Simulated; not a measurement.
# Cl8Li6Mg, r2SCAN: a self-consistent calculation at fixed positions

Program: an electronic-structure code (development build), plane waves with its own PAW datasets. The cell is a crystal's, with a point defect. It was generated, and needn't be a real material.

## Input

Lengths are in Å, energies in eV and positions fractional. Keys for the starting density, mixing and convergence are left out.

```yaml
crystal:
  lattice:
    - [-0.146767, 5.273839, 5.230234]
    - [4.981223, 0.130796, 4.952671]
    - [5.237986, 5.25304, -0.125967]
  atoms:
    - { symbol: Cl, position: [0.743934, 0.245839, 0.263107] }
    - { symbol: Cl, position: [0.222796, 0.755242, 0.251047] }
    - { symbol: Li, position: [0.238256, 0.805405, 0.723979] }
    - { symbol: Cl, position: [0.715535, 0.240099, 0.763456] }
    - { symbol: Cl, position: [0.184838, 0.255127, 0.738244] }
    - { symbol: Cl, position: [0.769351, 0.751622, 0.250038] }
    - { symbol: Cl, position: [0.327472, 0.236303, 0.201403] }
    - { symbol: Cl, position: [0.76918, 0.732546, 0.735024] }
    - { symbol: Li, position: [0.544573, 0.975041, 0.988825] }
    - { symbol: Cl, position: [0.525255, 0.984314, 0.493355] }
    - { symbol: Li, position: [0.02881, 0.501034, 0.466309] }
    - { symbol: Li, position: [0.001613, 0.437547, 0.027446] }
    - { symbol: Li, position: [0.524736, 0.418014, 0.996969] }
    - { symbol: Li, position: [0.019827, 0.003169, 0.522053] }
    - { symbol: Mg, position: [0.996757, 0.972003, 0.999897] }
kpoints:
  mp_grid: { grid: [3, 3, 3], shift: [0.0, 0.5, 0.5] }
magnetization:
  spin_polarized: false
scf:
  occupations: { method: methfessel_paxton, width: 0.1187 }
  lower_state_search: "off"
hamiltonian:
  pseudopotentials: { kind: paw }
  xc: r2scan
basis:
  ecutwfc: 500
```

## Result

- Free energy: -11844.2593 eV per cell, -789.6173 eV per atom (its zero depends on the PAW datasets)
- Energy extrapolated to zero smearing: -11844.2607 eV per cell
- Valence electrons: 84
- k-points at the start of the run: 14
- Spin: not polarised

Electrons near each atom are the smooth valence density's integral over a sphere (radii in Å: Cl 1.28, Li 1.40, Mg 1.40). The spheres may overlap, only waves up to 11 Å⁻¹ are summed, and the values aren't ionic charges.

| Atom | Electrons |
|---|---|
| Cl 1 | 6.29 |
| Cl 2 | 6.27 |
| Li 3 | 2.51 |
| Cl 4 | 6.30 |
| Cl 5 | 6.29 |
| Cl 6 | 6.30 |
| Cl 7 | 6.33 |
| Cl 8 | 6.25 |
| Li 9 | 2.74 |
| Cl 10 | 6.35 |
| Li 11 | 2.86 |
| Li 12 | 2.66 |
| Li 13 | 3.37 |
| Li 14 | 2.44 |
| Mg 15 | 9.02 |

Long-wave Fourier components of the smooth valence density, as its integral over the cell times exp(-iG·r), in electrons:

| h k l | d, Å | Re | Im |
|---|---|---|---|
| 1 0 0 | 6.148 | 6.11 | 6.25 |
| 0 0 1 | 6.115 | 5.78 | -4.11 |
| 1 1 1 | 5.918 | 16.3 | -0.46 |
| 0 1 0 | 5.721 | 13.6 | -3.40 |
| 1 0 1 | 5.195 | 3.40 | 2.18 |
| 0 1 1 | 5.170 | 4.61 | -2.32 |
| 1 1 0 | 5.141 | -2.63 | 5.31 |
| 1 0 -1 | 3.797 | 7.89 | -1.89 |
| 2 1 1 | 3.711 | 0.18 | -7.07 |
| 1 1 2 | 3.708 | 2.40 | 3.67 |
| 1 -1 0 | 3.623 | 2.62 | -4.12 |
| 0 1 -1 | 3.600 | -1.21 | -3.09 |
| 1 2 1 | 3.510 | 8.65 | 5.08 |
| 0 1 2 | 3.198 | 8.13 | 1.31 |

This state isn't known to be the ground state.
